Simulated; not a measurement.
# Re3O18Y3Sr6, r2SCAN: a self-consistent calculation at fixed positions

Program: an electronic-structure code (development build), plane waves with its own PAW datasets. The cell is a slab in vacuum. It was generated, and needn't be a real material.

## Input

Lengths are in Å, energies in eV and positions fractional. Keys for the starting density, mixing and convergence are left out.

```yaml
crystal:
  lattice:
    - [5.833689, 0.0, 0.0]
    - [2.54316, 5.147875, 0.0]
    - [0.0, 0.0, 24.10445]
  atoms:
    - { symbol: Re, position: [0.050736, 0.037064, 0.024054] }
    - { symbol: Re, position: [0.362732, 0.40402, 0.221656] }
    - { symbol: Re, position: [0.68048, 0.753809, 0.419189] }
    - { symbol: O, position: [0.533795, 0.554207, 0.174398] }
    - { symbol: O, position: [0.846914, 0.920313, 0.368322] }
    - { symbol: O, position: [0.16147, 0.257307, 0.567398] }
    - { symbol: O, position: [0.887263, 0.374804, 0.074518] }
    - { symbol: O, position: [0.186341, 0.729374, 0.269367] }
    - { symbol: O, position: [0.516395, 0.088859, 0.469057] }
    - { symbol: O, position: [0.869284, 0.896976, 0.072459] }
    - { symbol: O, position: [0.208191, 0.227198, 0.270375] }
    - { symbol: O, position: [0.494108, 0.590679, 0.46674] }
    - { symbol: O, position: [0.51867, 0.064662, 0.171908] }
    - { symbol: O, position: [0.854173, 0.39562, 0.369322] }
    - { symbol: O, position: [0.18215, 0.762402, 0.565313] }
    - { symbol: O, position: [0.370739, 0.870708, 0.069726] }
    - { symbol: O, position: [0.702197, 0.220524, 0.270163] }
    - { symbol: O, position: [0.009716, 0.581251, 0.466182] }
    - { symbol: O, position: [0.0347, 0.555752, 0.173727] }
    - { symbol: O, position: [0.351566, 0.912106, 0.370759] }
    - { symbol: O, position: [0.66213, 0.256264, 0.569795] }
    - { symbol: "Y", position: [0.708481, 0.714476, 0.124465] }
    - { symbol: "Y", position: [0.024523, 0.049426, 0.319008] }
    - { symbol: "Y", position: [0.355165, 0.408971, 0.516601] }
    - { symbol: Sr, position: [0.356015, 0.392614, 0.075782] }
    - { symbol: Sr, position: [0.696965, 0.731497, 0.273087] }
    - { symbol: Sr, position: [0.998655, 0.089563, 0.469242] }
    - { symbol: Sr, position: [0.048393, 0.037375, 0.173773] }
    - { symbol: Sr, position: [0.336722, 0.413551, 0.369586] }
    - { symbol: Sr, position: [0.680358, 0.754434, 0.571765] }
kpoints:
  mp_grid: { grid: [4, 4, 1], shift: [0.5, 0.0, 0.0] }
magnetization:
  spin_polarized: false
scf:
  occupations: { method: fermi_dirac }
  lower_state_search: "off"
hamiltonian:
  pseudopotentials: { kind: paw }
  xc: r2scan
basis:
  ecutwfc: 500
```

## Result

- Free energy: -75804.2296 eV per cell, -2526.8077 eV per atom (its zero depends on the PAW datasets)
- Energy extrapolated to zero smearing: -75803.8004 eV per cell
- Valence electrons: 246
- k-points at the start of the run: 8
- Spin: not polarised

Electrons near each atom are the smooth valence density's integral over a sphere (radii in Å: Re 1.40, O 0.95, Y 1.40, Sr 1.40). The spheres may overlap, only waves up to 11 Å⁻¹ are summed, and the values aren't ionic charges.

| Atom | Electrons |
|---|---|
| Re 1 | 13.54 |
| Re 2 | 13.82 |
| Re 3 | 13.53 |
| O 4 | 5.78 |
| O 5 | 5.79 |
| O 6 | 5.46 |
| O 7 | 5.64 |
| O 8 | 5.76 |
| O 9 | 5.71 |
| O 10 | 5.70 |
| O 11 | 5.73 |
| O 12 | 5.72 |
| O 13 | 5.69 |
| O 14 | 5.66 |
| O 15 | 5.47 |
| O 16 | 5.66 |
| O 17 | 5.71 |
| O 18 | 5.66 |
| O 19 | 5.73 |
| O 20 | 5.70 |
| O 21 | 5.53 |
| Y 22 | 9.57 |
| Y 23 | 9.87 |
| Y 24 | 9.81 |
| Sr 25 | 7.93 |
| Sr 26 | 7.94 |
| Sr 27 | 7.94 |
| Sr 28 | 7.95 |
| Sr 29 | 7.94 |
| Sr 30 | 7.87 |

Long-wave Fourier components of the smooth valence density, as its integral over the cell times exp(-iG·r), in electrons:

| h k l | d, Å | Re | Im |
|---|---|---|---|
| 0 0 1 | 24.105 | -40.7 | -119 |
| 0 0 2 | 12.052 | 26.6 | -21.6 |
| 0 0 3 | 8.035 | -21.3 | -13.2 |
| 0 0 4 | 6.026 | 6.62 | -23.5 |
| 1 0 0 | 5.230 | 1.19 | -3.86 |
| 0 1 0 | 5.148 | 2.55 | 2.66 |
| 1 0 1 | 5.111 | 12.4 | -3.89 |
| 1 0 -1 | 5.111 | 15.6 | -5.32 |
| 0 1 1 | 5.034 | 12.3 | -2.27 |
| 0 1 -1 | 5.034 | 9.07 | -4.00 |
| 1 1 0 | 4.915 | 2.21 | 2.58 |
| 0 0 5 | 4.821 | 7.23 | -7.27 |
| 1 1 1 | 4.816 | 13.6 | -7.67 |
| 1 1 -1 | 4.816 | 7.41 | -8.71 |

This state isn't known to be the ground state.
